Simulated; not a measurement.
# ScB12, LDA: a self-consistent calculation at fixed positions

Program: an electronic-structure code (development build), plane waves with its own PAW datasets. The cell is a slab in vacuum. It was generated, and needn't be a real material.

## Input

Lengths are in Å, energies in eV and positions fractional. Keys for the starting density, mixing and convergence are left out.

```yaml
crystal:
  lattice:
    - [5.274581, 0.0, 0.0]
    - [2.614014, 4.427324, 0.0]
    - [0.0, 0.0, 11.567807]
  atoms:
    - { symbol: Sc, position: [0.103822, 0.101908, 0.119297] }
    - { symbol: B, position: [0.564944, 0.527009, 0.060721] }
    - { symbol: B, position: [0.52934, 0.218218, 0.067934] }
    - { symbol: B, position: [0.105537, 0.413823, 0.291888] }
    - { symbol: B, position: [0.131215, 0.772329, 0.302303] }
    - { symbol: B, position: [0.682767, 0.653751, 0.169481] }
    - { symbol: B, position: [0.448544, 0.747644, 0.288502] }
    - { symbol: B, position: [0.473738, 0.077879, 0.301347] }
    - { symbol: B, position: [0.654005, 0.009893, 0.179206] }
    - { symbol: B, position: [0.009836, 0.661055, 0.179542] }
    - { symbol: B, position: [0.771396, 0.096235, 0.298432] }
    - { symbol: B, position: [0.78245, 0.420119, 0.299664] }
    - { symbol: B, position: [0.245735, 0.542836, 0.062591] }
kpoints:
  mp_grid: { grid: [4, 4, 1], shift: [0.5, 0.0, 0.0] }
magnetization:
  spin_polarized: false
scf:
  occupations: { method: methfessel_paxton, width: 0.0304 }
hamiltonian:
  pseudopotentials: { kind: paw }
  xc: lda
basis:
  ecutwfc: 420
```

## Result

- Free energy: -3878.5306 eV per cell, -298.3485 eV per atom (its zero depends on the PAW datasets)
- Energy extrapolated to zero smearing: -3878.5306 eV per cell
- Valence electrons: 47
- k-points at the start of the run: 8
- Spin: not polarised

Electrons near each atom are the smooth valence density's integral over a sphere (radii in Å: Sc 1.40, B 1.15). The spheres may overlap, only waves up to 11 Å⁻¹ are summed, and the values aren't ionic charges.

| Atom | Electrons |
|---|---|
| Sc 1 | 9.55 |
| B 2 | 3.16 |
| B 3 | 3.34 |
| B 4 | 3.14 |
| B 5 | 3.13 |
| B 6 | 3.46 |
| B 7 | 3.35 |
| B 8 | 3.29 |
| B 9 | 3.72 |
| B 10 | 3.47 |
| B 11 | 3.43 |
| B 12 | 3.26 |
| B 13 | 3.25 |

Long-wave Fourier components of the smooth valence density, as its integral over the cell times exp(-iG·r), in electrons:

| h k l | d, Å | Re | Im |
|---|---|---|---|
| 0 0 1 | 11.568 | 14.3 | -34.4 |
| 0 0 2 | 5.784 | -10.7 | -12.1 |
| 1 0 0 | 4.542 | 2.22 | -2.02 |
| 1 1 0 | 4.521 | 1.72 | -3.26 |
| 0 1 0 | 4.427 | 2.81 | -2.79 |
| 1 0 1 | 4.228 | 0.68 | -5.49 |
| 1 0 -1 | 4.228 | 1.40 | -0.34 |
| 1 1 1 | 4.211 | -0.64 | -2.14 |
| 1 1 -1 | 4.211 | 4.78 | -2.25 |
| 0 1 1 | 4.135 | 0.01 | -5.85 |
| 0 1 -1 | 4.135 | 1.96 | 0.17 |
| 0 0 3 | 3.856 | 0.19 | -3.14 |
| 1 0 2 | 3.572 | -4.49 | -5.93 |
| 1 0 -2 | 3.572 | 1.04 | 0.68 |

This state isn't known to be the ground state.
